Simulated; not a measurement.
# Hg3Tl, a composed functional: a self-consistent calculation at fixed positions

Program: an electronic-structure code (development build), plane waves with its own PAW datasets. The cell is a slab in vacuum. It was generated, and needn't be a real material.

## Input

Lengths are in Å, energies in eV and positions fractional. Keys for the starting density, mixing and convergence are left out.

```yaml
crystal:
  lattice:
    - [4.620763, 0.0, 0.0]
    - [-0.07841, -4.671183, 0.0]
    - [0.0, 0.0, 19.39788419]
  atoms:
    - { symbol: Hg, position: [0.987618, 0.464203, 0.43819212] }
    - { symbol: Hg, position: [0.4777, 0.456122, 0.56180788] }
    - { symbol: Hg, position: [0.490712, 0.990079, 0.44270056] }
    - { symbol: Tl, position: [0.00554, 0.985098, 0.55799075] }
kpoints:
  mp_grid: { grid: [4, 4, 1], shift: [0.5, 0.0, 0.0] }
magnetization:
  spin_polarized: false
scf:
  occupations: { method: cold, width: 0.1496 }
  lower_state_search: "off"
hamiltonian:
  pseudopotentials: { kind: paw }
  xc: { exchange: rpbe, correlation: vwn5 }
efield:
  axis: 3
  dipole_correction: true
basis:
  ecutwfc: 420
```

## Result

- Free energy: -53327.2241 eV per cell, -13331.8060 eV per atom (its zero depends on the PAW datasets)
- Energy extrapolated to zero smearing: -53327.2213 eV per cell
- Valence electrons: 73
- k-points at the start of the run: 8
- Spin: not polarised

Electrons near each atom are the smooth valence density's integral over a sphere (radii in Å: Hg 1.40, Tl 1.40). The spheres may overlap, only waves up to 11 Å⁻¹ are summed, and the values aren't ionic charges.

| Atom | Electrons |
|---|---|
| Hg 1 | 18.55 |
| Hg 2 | 18.57 |
| Hg 3 | 18.56 |
| Tl 4 | 11.24 |

Long-wave Fourier components of the smooth valence density, as its integral over the cell times exp(-iG·r), in electrons:

| h k l | d, Å | Re | Im |
|---|---|---|---|
| 0 0 1 | 19.398 | -67.0 | -2.42 |
| 0 0 2 | 9.699 | 50.4 | 4.50 |
| 0 0 3 | 6.466 | -27.6 | -5.92 |
| 0 0 4 | 4.849 | 3.80 | 6.48 |
| 0 1 0 | 4.671 | -5.65 | -6.12 |
| 1 0 0 | 4.620 | -6.40 | -2.28 |
| 0 1 1 | 4.541 | 5.28 | 3.37 |
| 0 1 -1 | 4.541 | 4.60 | 7.79 |
| 1 0 1 | 4.494 | 7.07 | -0.95 |
| 1 0 -1 | 4.494 | 4.87 | 5.14 |
| 0 1 2 | 4.208 | -3.63 | -0.05 |
| 0 1 -2 | 4.208 | -2.41 | -8.19 |
| 1 0 2 | 4.171 | -6.71 | 3.74 |
| 1 0 -2 | 4.171 | -2.78 | -6.94 |

This state isn't known to be the ground state.
